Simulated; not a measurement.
# Er4Sb4, PBE: a self-consistent calculation at fixed positions

Program: an electronic-structure code (development build), plane waves with its own PAW datasets. The cell is strained, with displaced atoms. It was generated, and needn't be a real material.

## Input

Lengths are in Å, energies in eV and positions fractional. Keys for the starting density, mixing and convergence are left out.

```yaml
crystal:
  lattice:
    - [-3.087469, 3.085475, 6.225166]
    - [3.116785, -3.091438, 6.242806]
    - [3.104922, 3.091251, 0.005838]
  atoms:
    - { symbol: Er, position: [0.003234, 0.995871, 0.020178] }
    - { symbol: Er, position: [0.999074, 0.500378, 0.487082] }
    - { symbol: Er, position: [0.502862, 0.002637, 0.505245] }
    - { symbol: Er, position: [0.499494, 0.504985, 0.003591] }
    - { symbol: Sb, position: [0.248592, 0.25357, 0.999384] }
    - { symbol: Sb, position: [0.253568, 0.743162, 0.484322] }
    - { symbol: Sb, position: [0.756601, 0.24091, 0.500462] }
    - { symbol: Sb, position: [0.740402, 0.746499, 0.00113] }
kpoints:
  mp_grid: { grid: [3, 3, 4], shift: [0.0, 0.5, 0.0] }
magnetization:
  spin_polarized: false
scf:
  occupations: { method: fermi_dirac }
  lower_state_search: "off"
hamiltonian:
  pseudopotentials: { kind: paw }
  xc: pbe
basis:
  ecutwfc: 420
```

## Result

- Free energy: -74289.8432 eV per cell, -9286.2304 eV per atom (its zero depends on the PAW datasets)
- Energy extrapolated to zero smearing: -74288.7245 eV per cell
- Valence electrons: 148
- k-points at the start of the run: 19
- Spin: not polarised

Electrons near each atom are the smooth valence density's integral over a sphere (radii in Å: Er 1.40, Sb 1.40). The spheres may overlap, only waves up to 11 Å⁻¹ are summed, and the values aren't ionic charges.

| Atom | Electrons |
|---|---|
| Er 1 | 19.96 |
| Er 2 | 19.96 |
| Er 3 | 19.96 |
| Er 4 | 19.97 |
| Sb 5 | 13.26 |
| Sb 6 | 13.27 |
| Sb 7 | 13.26 |
| Sb 8 | 13.27 |

Long-wave Fourier components of the smooth valence density, as its integral over the cell times exp(-iG·r), in electrons:

| h k l | d, Å | Re | Im |
|---|---|---|---|
| 0 1 0 | 7.178 | -0.41 | 0.88 |
| 1 0 0 | 7.151 | -0.44 | -0.03 |
| 1 1 0 | 6.234 | 0.05 | -0.26 |
| 0 0 1 | 4.381 | -0.02 | -4.62 |
| 1 -1 0 | 4.377 | 0.04 | 2.37 |
| 1 2 0 | 3.760 | 1.63 | 2.43 |
| 2 1 0 | 3.749 | 1.79 | -0.76 |
| 0 1 1 | 3.748 | 0.47 | 1.44 |
| 1 0 -1 | 3.739 | 0.16 | 2.73 |
| 1 0 1 | 3.732 | -1.84 | -4.39 |
| 0 1 -1 | 3.731 | -2.06 | 1.00 |
| 0 2 0 | 3.589 | 23.5 | -2.83 |
| 1 1 1 | 3.589 | 23.3 | -4.52 |
| 1 1 -1 | 3.580 | 23.3 | 0.63 |

This state isn't known to be the ground state.
